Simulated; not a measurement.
# Ge2P4Zn2, a composed functional: a self-consistent calculation at fixed positions

Program: an electronic-structure code (development build), plane waves with its own PAW datasets. The cell is a crystal's, with a point defect. It was generated, and needn't be a real material.

## Input

Lengths are in Å, energies in eV and positions fractional. Keys for the starting density, mixing and convergence are left out.

```yaml
crystal:
  lattice:
    - [0.007678, 5.479083, -0.002117]
    - [5.483597, 0.007678, -0.00523]
    - [2.750791, 2.745467, -5.397209]
  atoms:
    - { symbol: Ge, position: [0.524068, 0.495554, 0.98051] }
    - { symbol: P, position: [0.247687, 0.754465, 0.497986] }
    - { symbol: Zn, position: [0.997049, 0.994804, 0.996074] }
    - { symbol: Zn, position: [0.760789, 0.25819, 0.499492] }
    - { symbol: P, position: [0.377403, 0.40231, 0.749097] }
    - { symbol: P, position: [0.601045, 0.131437, 0.259775] }
    - { symbol: Ge, position: [0.865061, 0.861188, 0.742894] }
    - { symbol: P, position: [0.144747, 0.637998, 0.238679] }
kpoints:
  mp_grid: { grid: [4, 4, 4], shift: [0.5, 0.5, 0.5] }
magnetization:
  spin_polarized: false
scf:
  occupations: { method: fermi_dirac }
  lower_state_search: "off"
hamiltonian:
  pseudopotentials: { kind: paw }
  xc: { exchange: { rpbe: 0.58, rpw86: 0.42 }, correlation: lyp }
basis:
  ecutwfc: 420
```

## Result

- Free energy: -18348.7001 eV per cell, -2293.5875 eV per atom (its zero depends on the PAW datasets)
- Energy extrapolated to zero smearing: -18348.6982 eV per cell
- Valence electrons: 72
- k-points at the start of the run: 32
- Spin: not polarised

Electrons near each atom are the smooth valence density's integral over a sphere (radii in Å: Ge 1.40, P 1.39, Zn 1.40). The spheres may overlap, only waves up to 11 Å⁻¹ are summed, and the values aren't ionic charges.

| Atom | Electrons |
|---|---|
| Ge 1 | 13.43 |
| P 2 | 4.70 |
| Zn 3 | 11.44 |
| Zn 4 | 11.50 |
| P 5 | 4.72 |
| P 6 | 4.66 |
| Ge 7 | 13.38 |
| P 8 | 4.60 |

Long-wave Fourier components of the smooth valence density, as its integral over the cell times exp(-iG·r), in electrons:

| h k l | d, Å | Re | Im |
|---|---|---|---|
| 0 0 1 | 5.394 | 7.99 | 10.3 |
| 0 1 1 | 4.892 | -8.67 | 10.6 |
| 1 0 1 | 4.887 | -9.54 | -0.79 |
| 0 1 0 | 4.885 | 3.05 | 0.29 |
| 1 0 0 | 4.883 | 4.16 | 14.9 |
| 1 1 1 | 3.881 | 0.29 | -0.05 |
| 1 -1 0 | 3.870 | 16.5 | -2.28 |
| 1 1 2 | 3.153 | 30.9 | -14.6 |
| 1 1 0 | 3.148 | 28.1 | 14.0 |
| 1 -1 -1 | 3.146 | 28.6 | -19.3 |
| 1 -1 1 | 3.143 | 28.3 | 15.5 |
| 0 1 2 | 3.010 | -5.08 | -15.4 |
| 1 0 2 | 3.007 | -5.01 | -0.07 |
| 1 0 -1 | 3.005 | 4.83 | -10.2 |

This state isn't known to be the ground state.
